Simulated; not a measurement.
# UCr2O6, r2SCAN: a self-consistent calculation at fixed positions

Program: an electronic-structure code (development build), plane waves with its own PAW datasets. The cell matches entry 1008002 of the Crystallography Open Database, at 1.039 times its volume per atom.

## Input

Lengths are in Å, energies in eV and positions fractional. Keys for the starting density, mixing and convergence are left out.

```yaml
crystal:
  lattice:
    - [5.05356836, 0.0, 0.0]
    - [-2.52678418, 4.37652185, 0.0]
    - [0.0, 0.0, 4.68088035]
  atoms:
    - { symbol: U, position: [0.0, 0.0, 0.0] }
    - { symbol: Cr, position: [0.3333, 0.6667, 0.5] }
    - { symbol: Cr, position: [0.6667, 0.3333, 0.5] }
    - { symbol: O, position: [0.341, 0.0, 0.2664] }
    - { symbol: O, position: [0.0, 0.341, 0.2664] }
    - { symbol: O, position: [0.659, 0.659, 0.2664] }
    - { symbol: O, position: [0.0, 0.659, 0.7336] }
    - { symbol: O, position: [0.659, 0.0, 0.7336] }
    - { symbol: O, position: [0.341, 0.341, 0.7336] }
kpoints:
  mp_grid: { grid: [4, 4, 4], shift: [0.0, 0.0, 0.0] }
magnetization:
  spin_polarized: true
scf:
  occupations: { method: fermi_dirac, width: 0.0142 }
hamiltonian:
  pseudopotentials: { kind: paw }
  xc: r2scan
basis:
  ecutwfc: 500
```

## Result

- Free energy: -24285.6390 eV per cell, -2698.4043 eV per atom (its zero depends on the PAW datasets)
- Energy extrapolated to zero smearing: -24285.6390 eV per cell
- Valence electrons: 78
- k-points at the start of the run: 36 (the crystal's symmetry wasn't imposed)
- Spin: collinear
- Total spin moment of the cell: about 0.0 μB

Electrons near each atom are the smooth valence density's integral over a sphere (radii in Å: U 1.40, Cr 1.40, O 0.95). The spheres may overlap, only waves up to 11 Å⁻¹ are summed, and the values aren't ionic charges. The spin moments are the program's own, from other spheres that don't overlap.

| Atom | Electrons | Spin moment, μB |
|---|---|---|
| U 1 | 11.16 | 0.00 |
| Cr 2 | 13.95 | -2.34 |
| Cr 3 | 13.95 | 2.34 |
| O 4 | 5.76 | 0.00 |
| O 5 | 5.76 | 0.00 |
| O 6 | 5.76 | 0.00 |
| O 7 | 5.76 | 0.00 |
| O 8 | 5.76 | 0.00 |
| O 9 | 5.76 | 0.00 |

Long-wave Fourier components of the smooth valence density, as the integral over the cell of the density times exp(-iG·r), in electrons:

| h k l | d, Å | Re | Im |
|---|---|---|---|
| 0 0 1 | 4.681 | -17.1 | 0.00 |
| 0 1 0 | 4.377 | -3.53 | 0.00 |
| 1 0 0 | 4.377 | -3.53 | 0.00 |
| 1 -1 0 | 4.377 | -3.54 | 0.00 |
| 0 1 1 | 3.197 | 15.4 | 0.00 |
| 0 1 -1 | 3.197 | 15.4 | 0.00 |
| 1 0 1 | 3.197 | 15.4 | 0.00 |
| 1 0 -1 | 3.197 | 15.4 | 0.00 |
| 1 -1 1 | 3.197 | 15.5 | 0.00 |
| 1 -1 -1 | 3.197 | 15.5 | 0.00 |
| 1 1 0 | 2.527 | 8.42 | 0.00 |
| 1 -2 0 | 2.527 | 8.41 | 0.00 |
| 2 -1 0 | 2.527 | 8.42 | 0.00 |
| 0 0 2 | 2.340 | -2.96 | 0.00 |

This state isn't known to be the ground state. An open f shell has many self-consistent states, and a run often ends in a higher one.
